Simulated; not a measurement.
# Sb2Te4Sn, PBE: a self-consistent calculation at fixed positions

Program: an electronic-structure code (development build), plane waves with its own PAW datasets. The cell is strained, with displaced atoms. It was generated, and needn't be a real material.

## Input

Lengths are in Å, energies in eV and positions fractional. Keys for the starting density, mixing and convergence are left out.

```yaml
crystal:
  lattice:
    - [4.370058, 0.051741, -0.041003]
    - [-2.14022, 3.570587, 0.061358]
    - [-2.302329, 1.325097, 14.233321]
  atoms:
    - { symbol: Sb, position: [0.471342, 0.559516, 0.292404] }
    - { symbol: Sb, position: [0.556163, 0.425842, 0.712229] }
    - { symbol: Te, position: [0.084492, 0.83052, 0.421124] }
    - { symbol: Te, position: [0.858695, 0.165009, 0.56533] }
    - { symbol: Sn, position: [0.974015, 0.998003, 0.995328] }
    - { symbol: Te, position: [0.229619, 0.752094, 0.862573] }
    - { symbol: Te, position: [0.713685, 0.223533, 0.154608] }
kpoints:
  mp_grid: { grid: [5, 5, 2], shift: [0.5, 0.5, 0.5] }
magnetization:
  spin_polarized: false
scf:
  occupations: { method: fermi_dirac }
  lower_state_search: "off"
hamiltonian:
  pseudopotentials: { kind: paw }
  xc: pbe
basis:
  ecutwfc: 420
```

## Result

- Free energy: -46913.1265 eV per cell, -6701.8752 eV per atom (its zero depends on the PAW datasets)
- Energy extrapolated to zero smearing: -46913.0890 eV per cell
- Valence electrons: 108
- k-points at the start of the run: 25
- Spin: not polarised

Electrons near each atom are the smooth valence density's integral over a sphere (radii in Å: Sb 1.40, Te 1.40, Sn 1.40). The spheres may overlap, only waves up to 11 Å⁻¹ are summed, and the values aren't ionic charges.

| Atom | Electrons |
|---|---|
| Sb 1 | 12.96 |
| Sb 2 | 12.85 |
| Te 3 | 14.07 |
| Te 4 | 13.97 |
| Sn 5 | 12.05 |
| Te 6 | 14.07 |
| Te 7 | 14.04 |

Long-wave Fourier components of the smooth valence density, as its integral over the cell times exp(-iG·r), in electrons:

| h k l | d, Å | Re | Im |
|---|---|---|---|
| 0 0 1 | 14.195 | -2.74 | -1.71 |
| 0 0 2 | 7.097 | -0.85 | 3.66 |
| 0 0 3 | 4.731 | -1.38 | 3.33 |
| 1 0 0 | 3.759 | 4.99 | 6.01 |
| 1 0 -1 | 3.720 | -6.70 | -4.80 |
| 1 -1 -1 | 3.688 | -7.83 | 2.50 |
| 1 -1 0 | 3.622 | -0.85 | -3.50 |
| 0 1 0 | 3.576 | 3.54 | -0.41 |
| 0 1 1 | 3.558 | 4.46 | 0.34 |
| 1 0 1 | 3.553 | 4.77 | -0.73 |
| 0 0 4 | 3.549 | -3.42 | 3.56 |
| 1 -1 -2 | 3.520 | -12.4 | 1.07 |
| 1 0 -2 | 3.457 | 2.92 | -5.60 |
| 0 1 -1 | 3.383 | 5.96 | 2.39 |

This state isn't known to be the ground state.
